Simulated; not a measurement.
# Rb4F4, a composed functional: a self-consistent calculation at fixed positions

Program: an electronic-structure code (development build), plane waves with its own PAW datasets. The cell is strained, with displaced atoms. It was generated, and needn't be a real material.

## Input

Lengths are in Å, energies in eV and positions fractional. Keys for the starting density, mixing and convergence are left out.

```yaml
crystal:
  lattice:
    - [-3.059054, 2.848708, 5.704891]
    - [2.811165, -3.030082, 5.671633]
    - [2.858003, 2.862288, -0.107316]
  atoms:
    - { symbol: Rb, position: [0.993629, 0.003063, 0.9607] }
    - { symbol: Rb, position: [0.986514, 0.460149, 0.422554] }
    - { symbol: Rb, position: [0.516373, 0.009586, 0.494191] }
    - { symbol: Rb, position: [0.517339, 0.500429, 0.968898] }
    - { symbol: F, position: [0.269777, 0.243623, 0.001878] }
    - { symbol: F, position: [0.240791, 0.761223, 0.512777] }
    - { symbol: F, position: [0.709699, 0.282923, 0.511515] }
    - { symbol: F, position: [0.759613, 0.750086, 0.989554] }
kpoints:
  mp_grid: { grid: [3, 3, 5], shift: [0.0, 0.0, 0.5] }
magnetization:
  spin_polarized: false
scf:
  occupations: { method: fermi_dirac, width: 0.118 }
  lower_state_search: "off"
hamiltonian:
  pseudopotentials: { kind: paw }
  xc: { exchange: { rpbe: 0.26, pbe: 0.74 }, correlation: lda }
basis:
  ecutwfc: 420
```

## Result

- Free energy: -16528.7126 eV per cell, -2066.0891 eV per atom (its zero depends on the PAW datasets)
- Energy extrapolated to zero smearing: -16528.7126 eV per cell
- Valence electrons: 64
- k-points at the start of the run: 23
- Spin: not polarised

Electrons near each atom are the smooth valence density's integral over a sphere (radii in Å: Rb 1.40, F 0.96). The spheres may overlap, only waves up to 11 Å⁻¹ are summed, and the values aren't ionic charges.

| Atom | Electrons |
|---|---|
| Rb 1 | 7.47 |
| Rb 2 | 7.48 |
| Rb 3 | 7.48 |
| Rb 4 | 7.50 |
| F 5 | 6.69 |
| F 6 | 6.68 |
| F 7 | 6.72 |
| F 8 | 6.69 |

Long-wave Fourier components of the smooth valence density, as the integral over the cell of the density times exp(-iG·r), in electrons:

| h k l | d, Å | Re | Im |
|---|---|---|---|
| 1 0 0 | 6.733 | -1.78 | 2.26 |
| 0 1 0 | 6.681 | -0.46 | -2.20 |
| 1 1 0 | 5.682 | 0.46 | -0.55 |
| 1 -1 0 | 4.154 | 0.67 | -4.16 |
| 0 0 1 | 4.041 | 0.41 | 0.93 |
| 1 0 -1 | 3.511 | 1.65 | 1.99 |
| 0 1 -1 | 3.509 | 1.37 | -1.10 |
| 2 1 0 | 3.457 | -0.63 | -2.28 |
| 1 2 0 | 3.436 | -1.26 | 4.42 |
| 1 0 1 | 3.420 | 0.94 | -1.85 |
| 0 1 1 | 3.408 | -0.79 | 3.38 |
| 1 1 -1 | 3.379 | -4.91 | -4.13 |
| 2 0 0 | 3.366 | -3.87 | -2.21 |
| 0 2 0 | 3.340 | -4.69 | 4.23 |

This state isn't known to be the ground state.
